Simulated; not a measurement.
# BrNC7H4, BLYP: a self-consistent calculation at fixed positions

Program: an electronic-structure code (development build), plane waves with its own PAW datasets. The cell is a slab in vacuum. It was generated, and needn't be a real material.

## Input

Lengths are in Å, energies in eV and positions fractional. Keys for the starting density, mixing and convergence are left out.

```yaml
crystal:
  lattice:
    - [4.153575, 0.0, 0.0]
    - [0.329526, -6.319637, 0.0]
    - [0.0, 0.0, 16.700729]
  atoms:
    - { symbol: Br, position: [0.565537, 0.136079, 0.186735] }
    - { symbol: "N", position: [0.771196, 0.471034, 0.317449] }
    - { symbol: C, position: [0.042257, 0.667239, 0.015827] }
    - { symbol: C, position: [0.140729, 0.933995, 0.377608] }
    - { symbol: C, position: [0.128952, 0.616231, 0.094389] }
    - { symbol: H, position: [0.067453, 0.994517, 0.313252] }
    - { symbol: H, position: [0.043137, 0.453399, 0.114498] }
    - { symbol: C, position: [0.303224, 0.016975, 0.032129] }
    - { symbol: C, position: [0.291857, 0.756431, 0.147099] }
    - { symbol: H, position: [0.366108, 0.173249, 0.012878] }
    - { symbol: H, position: [0.351744, 0.68557, 0.212422] }
    - { symbol: C, position: [0.367652, 0.940122, 0.109251] }
    - { symbol: C, position: [0.925051, 0.603273, 0.356813] }
kpoints:
  mp_grid: { grid: [4, 3, 1], shift: [0.0, 0.5, 0.0] }
magnetization:
  spin_polarized: false
scf:
  occupations: { method: fermi_dirac }
  lower_state_search: "off"
hamiltonian:
  pseudopotentials: { kind: paw }
  xc: blyp
basis:
  ecutwfc: 420
```

## Result

- Free energy: -4990.4532 eV per cell, -383.8810 eV per atom (its zero depends on the PAW datasets)
- Energy extrapolated to zero smearing: -4990.3939 eV per cell
- Valence electrons: 44
- k-points at the start of the run: 7
- Spin: not polarised

Electrons near each atom are the smooth valence density's integral over a sphere (radii in Å: Br 1.40, N 1.02, C 1.06, H 0.66). The spheres may overlap, only waves up to 11 Å⁻¹ are summed, and the values aren't ionic charges.

| Atom | Electrons |
|---|---|
| Br 1 | 6.10 |
| N 2 | 4.98 |
| C 3 | 3.58 |
| C 4 | 3.13 |
| C 5 | 4.57 |
| H 6 | 0.79 |
| H 7 | 0.77 |
| C 8 | 4.01 |
| C 9 | 4.44 |
| H 10 | 0.85 |
| H 11 | 0.73 |
| C 12 | 4.49 |
| C 13 | 4.04 |

Long-wave Fourier components of the smooth valence density, as its integral over the cell times exp(-iG·r), in electrons:

| h k l | d, Å | Re | Im |
|---|---|---|---|
| 0 0 1 | 16.701 | 13.2 | -28.0 |
| 0 0 2 | 8.350 | -0.47 | -7.08 |
| 0 1 0 | 6.320 | 2.10 | 7.95 |
| 0 1 1 | 5.911 | 7.60 | 2.95 |
| 0 1 -1 | 5.911 | 0.82 | 3.68 |
| 0 0 3 | 5.567 | 5.56 | -10.7 |
| 0 1 2 | 5.039 | 3.54 | -1.47 |
| 0 1 -2 | 5.039 | 1.02 | 9.84 |
| 0 1 3 | 4.177 | 1.40 | 0.32 |
| 0 1 -3 | 4.177 | -11.9 | 4.35 |
| 0 0 4 | 4.175 | -8.16 | -6.02 |
| 1 0 0 | 4.148 | 2.61 | -7.47 |
| 1 0 1 | 4.026 | -4.88 | -9.42 |
| 1 0 -1 | 4.026 | -1.53 | -9.28 |

This state isn't known to be the ground state.
